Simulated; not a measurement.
# As2H2, r2SCAN: a self-consistent calculation at fixed positions

Program: an electronic-structure code (development build), plane waves with its own PAW datasets. The cell is a known structure type with other elements put in, at an estimated volume. It was generated, and needn't be a real material.

## Input

Lengths are in Å, energies in eV and positions fractional. Keys for the starting density, mixing and convergence are left out.

```yaml
crystal:
  lattice:
    - [4.1618, 0.0, 0.0]
    - [-2.0809, 3.604227, 0.0]
    - [0.0, 0.0, 5.867811]
  atoms:
    - { symbol: As, position: [0.3333, 0.6667, 0.075] }
    - { symbol: As, position: [0.6667, 0.3333, 0.925] }
    - { symbol: H, position: [0.3333, 0.6667, 0.337963] }
    - { symbol: H, position: [0.6667, 0.3333, 0.662037] }
kpoints:
  mp_grid: { grid: [5, 5, 3], shift: [0.0, 0.0, 0.0] }
magnetization:
  spin_polarized: false
scf:
  occupations: { method: gaussian, width: 0.0464 }
  lower_state_search: "off"
hamiltonian:
  pseudopotentials: { kind: paw }
  xc: r2scan
basis:
  ecutwfc: 500
```

## Result

- Free energy: -9758.6584 eV per cell, -2439.6646 eV per atom (its zero depends on the PAW datasets)
- Energy extrapolated to zero smearing: -9758.6583 eV per cell
- Valence electrons: 32
- k-points at the start of the run: 24
- Spin: not polarised

Electrons near each atom are the smooth valence density's integral over a sphere (radii in Å: As 1.40, H 0.66). The spheres may overlap, only waves up to 11 Å⁻¹ are summed, and the values aren't ionic charges.

| Atom | Electrons |
|---|---|
| As 1 | 14.19 |
| As 2 | 14.19 |
| H 3 | 0.67 |
| H 4 | 0.67 |

Long-wave Fourier components of the smooth valence density, as its integral over the cell times exp(-iG·r), in electrons:

| h k l | d, Å | Re | Im |
|---|---|---|---|
| 0 0 1 | 5.868 | 22.7 | 0.00 |
| 0 1 0 | 3.604 | -11.8 | 0.00 |
| 1 0 0 | 3.604 | -11.8 | 0.00 |
| 1 -1 0 | 3.604 | -11.9 | 0.00 |
| 0 1 1 | 3.071 | 0.23 | 0.00 |
| 0 1 -1 | 3.071 | -17.7 | 0.00 |
| 1 0 1 | 3.071 | -17.7 | 0.00 |
| 1 0 -1 | 3.071 | 0.23 | 0.00 |
| 1 -1 1 | 3.071 | 0.22 | 0.00 |
| 1 -1 -1 | 3.071 | -17.7 | 0.00 |
| 0 0 2 | 2.934 | 11.3 | 0.00 |
| 0 1 2 | 2.275 | 5.99 | 0.00 |
| 0 1 -2 | 2.275 | -15.1 | 0.00 |
| 1 0 2 | 2.275 | -15.1 | 0.00 |

This state isn't known to be the ground state.
